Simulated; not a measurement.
# Br4Bi2Ag2, r2SCAN: a self-consistent calculation at fixed positions

Program: an electronic-structure code (development build), plane waves with its own PAW datasets. The cell is a known structure type with other elements put in, then strained and with its atoms displaced. It was generated, and needn't be a real material.

## Input

Lengths are in Å, energies in eV and positions fractional. Keys for the starting density, mixing and convergence are left out.

```yaml
crystal:
  lattice:
    - [-3.940101, 3.940748, 3.618829]
    - [3.939894, -3.940909, 3.618778]
    - [3.939775, 3.940583, -3.619004]
  atoms:
    - { symbol: Br, position: [0.680552, 0.181126, 0.856894] }
    - { symbol: Br, position: [0.18152, 0.314797, 0.508866] }
    - { symbol: Br, position: [0.316782, 0.819043, 0.138385] }
    - { symbol: Br, position: [0.804291, 0.680547, 0.503307] }
    - { symbol: Bi, position: [0.253109, 0.252457, 0.005662] }
    - { symbol: Bi, position: [0.762499, 0.756353, 0.98955] }
    - { symbol: Ag, position: [0.249456, 0.745663, 0.502102] }
    - { symbol: Ag, position: [0.753745, 0.252788, 0.505785] }
kpoints:
  mp_grid: { grid: [4, 4, 3], shift: [0.0, 0.0, 0.5] }
magnetization:
  spin_polarized: false
scf:
  occupations: { method: cold, width: 0.1772 }
  lower_state_search: "off"
hamiltonian:
  pseudopotentials: { kind: paw }
  xc: r2scan
basis:
  ecutwfc: 500
```

## Result

- Free energy: -51202.4412 eV per cell, -6400.3052 eV per atom (its zero depends on the PAW datasets)
- Energy extrapolated to zero smearing: -51202.4490 eV per cell
- Valence electrons: 96
- k-points at the start of the run: 26
- Spin: not polarised

Electrons near each atom are the smooth valence density's integral over a sphere (radii in Å: Br 1.40, Bi 1.40, Ag 1.40). The spheres may overlap, only waves up to 11 Å⁻¹ are summed, and the values aren't ionic charges.

| Atom | Electrons |
|---|---|
| Br 1 | 6.07 |
| Br 2 | 6.06 |
| Br 3 | 6.06 |
| Br 4 | 6.05 |
| Bi 5 | 12.58 |
| Bi 6 | 12.58 |
| Ag 7 | 17.91 |
| Ag 8 | 17.95 |

Long-wave Fourier components of the smooth valence density, as its integral over the cell times exp(-iG·r), in electrons:

| h k l | d, Å | Re | Im |
|---|---|---|---|
| 1 -1 0 | 5.573 | -12.6 | 0.12 |
| 0 0 1 | 5.572 | -13.2 | 1.70 |
| 0 1 -1 | 5.331 | 1.38 | 0.24 |
| 1 0 0 | 5.331 | 0.73 | 0.10 |
| 1 0 -1 | 5.330 | 2.36 | -0.50 |
| 0 1 0 | 5.330 | -0.33 | -0.09 |
| 1 -1 1 | 3.941 | 38.3 | -1.39 |
| 1 -1 -1 | 3.940 | 38.5 | -0.78 |
| 1 1 -1 | 3.619 | -31.4 | 1.82 |
| 1 -2 1 | 3.169 | 8.82 | -0.02 |
| 2 -1 0 | 3.169 | 9.06 | 0.43 |
| 0 1 -2 | 3.169 | -6.52 | -0.15 |
| 1 0 1 | 3.169 | -9.30 | -0.13 |
| 2 -1 -1 | 3.168 | -7.17 | -0.79 |

This state isn't known to be the ground state.
